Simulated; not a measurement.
# Ta2O5, a composed functional: a self-consistent calculation at fixed positions

Program: an electronic-structure code (development build), plane waves with its own PAW datasets. The cell is strained, with displaced atoms. It was generated, and needn't be a real material.

## Input

Lengths are in Å, energies in eV and positions fractional. Keys for the starting density, mixing and convergence are left out.

```yaml
crystal:
  lattice:
    - [2.63476038, 2.37308604, -0.00392343]
    - [2.61596568, -2.35218713, -0.00642194]
    - [1.84816057, 0.00435567, -5.57861238]
  atoms:
    - { symbol: Ta, position: [0.2354451, 0.21557418, 0.73538137] }
    - { symbol: Ta, position: [0.79040106, 0.77151536, 0.26141477] }
    - { symbol: O, position: [0.35904964, 0.04265139, 0.06945237] }
    - { symbol: O, position: [0.98434411, 0.67512544, 0.91452858] }
    - { symbol: O, position: [0.77552406, 0.41325153, 0.67257259] }
    - { symbol: O, position: [0.59960353, 0.23333059, 0.32810505] }
    - { symbol: O, position: [0.19397123, 0.7727869, 0.49027768] }
kpoints:
  mp_grid: { grid: [5, 5, 3], shift: [0.0, 0.0, 0.0] }
magnetization:
  spin_polarized: false
scf:
  occupations: { method: fermi_dirac }
  lower_state_search: "off"
hamiltonian:
  pseudopotentials: { kind: paw }
  xc: { exchange: r2scan, correlation: pbe }
basis:
  ecutwfc: 500
```

## Result

- Free energy: -22730.7307 eV per cell, -3247.2472 eV per atom (its zero depends on the PAW datasets)
- Energy extrapolated to zero smearing: -22730.7306 eV per cell
- Valence electrons: 56
- k-points at the start of the run: 38
- Spin: not polarised

Electrons near each atom are the smooth valence density's integral over a sphere (radii in Å: Ta 1.40, O 0.95). The spheres may overlap, only waves up to 11 Å⁻¹ are summed, and the values aren't ionic charges.

| Atom | Electrons |
|---|---|
| Ta 1 | 11.74 |
| Ta 2 | 11.71 |
| O 3 | 5.81 |
| O 4 | 5.82 |
| O 5 | 5.98 |
| O 6 | 5.99 |
| O 7 | 5.83 |

Long-wave Fourier components of the smooth valence density, as its integral over the cell times exp(-iG·r), in electrons:

| h k l | d, Å | Re | Im |
|---|---|---|---|
| 0 0 1 | 5.575 | -2.53 | 0.15 |
| 1 0 0 | 3.442 | 2.76 | -0.43 |
| 0 1 0 | 3.415 | 2.07 | 0.61 |
| 1 0 1 | 3.263 | 10.8 | 4.70 |
| 0 1 1 | 3.243 | 12.3 | -5.22 |
| 0 0 2 | 2.788 | -7.24 | 0.85 |
| 1 0 -1 | 2.679 | -6.81 | -7.61 |
| 0 1 -1 | 2.665 | -4.35 | 7.07 |
| 1 1 1 | 2.601 | -2.48 | -0.46 |
| 1 1 0 | 2.490 | -7.38 | 2.01 |
| 1 0 2 | 2.442 | -1.27 | -6.49 |
| 0 1 2 | 2.434 | -2.39 | 6.81 |
| 1 -1 0 | 2.363 | -1.78 | -15.5 |
| 1 1 2 | 2.243 | -3.15 | 2.15 |

This state isn't known to be the ground state.
